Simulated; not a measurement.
# I2La2, r2SCAN: a self-consistent calculation at fixed positions

Program: an electronic-structure code (development build), plane waves with its own PAW datasets. The cell matches entry 4343902 of the Crystallography Open Database, at 0.988 times its volume per atom.

## Input

Lengths are in Å, energies in eV and positions fractional. Keys for the starting density, mixing and convergence are left out.

```yaml
crystal:
  lattice:
    - [3.9133, 0.0, 0.0]
    - [-1.95665, 3.38902, 0.0]
    - [0.0, 0.0, 9.672698]
  atoms:
    - { symbol: I, position: [0.3333, 0.6667, 0.25] }
    - { symbol: I, position: [0.6666, 0.3333, 0.75] }
    - { symbol: La, position: [0.0, 0.0, 0.0] }
    - { symbol: La, position: [0.0, 0.0, 0.5] }
kpoints:
  mp_grid: { grid: [5, 5, 2], shift: [0.0, 0.0, 0.0] }
magnetization:
  spin_polarized: false
scf:
  occupations: { method: fermi_dirac }
  lower_state_search: "off"
hamiltonian:
  pseudopotentials: { kind: paw }
  xc: r2scan
basis:
  ecutwfc: 500
```

## Result

- Free energy: -27590.3471 eV per cell, -6897.5868 eV per atom (its zero depends on the PAW datasets)
- Energy extrapolated to zero smearing: -27590.3017 eV per cell
- Valence electrons: 56
- k-points at the start of the run: 18
- Spin: not polarised

Electrons near each atom are the smooth valence density's integral over a sphere (radii in Å: I 1.40, La 1.40). The spheres may overlap, only waves up to 11 Å⁻¹ are summed, and the values aren't ionic charges.

| Atom | Electrons |
|---|---|
| I 1 | 15.20 |
| I 2 | 15.20 |
| La 3 | 8.25 |
| La 4 | 8.25 |

Long-wave Fourier components of the smooth valence density, as its integral over the cell times exp(-iG·r), in electrons:

| h k l | d, Å | Re | Im |
|---|---|---|---|
| 0 0 2 | 4.836 | -12.8 | 0.00 |
| 0 1 0 | 3.389 | -1.68 | 0.00 |
| 1 0 0 | 3.389 | -1.69 | 0.00 |
| 1 -1 0 | 3.389 | -1.69 | 0.00 |
| 0 1 1 | 3.198 | 18.4 | 0.00 |
| 0 1 -1 | 3.198 | -18.4 | 0.00 |
| 1 0 1 | 3.198 | -18.4 | -0.01 |
| 1 0 -1 | 3.198 | 18.4 | 0.01 |
| 1 -1 1 | 3.198 | 18.4 | 0.01 |
| 1 -1 -1 | 3.198 | -18.4 | -0.01 |
| 0 1 2 | 2.775 | 16.2 | 0.00 |
| 0 1 -2 | 2.775 | 16.2 | 0.00 |
| 1 0 2 | 2.775 | 16.2 | 0.00 |
| 1 0 -2 | 2.775 | 16.2 | 0.00 |

This state isn't known to be the ground state.
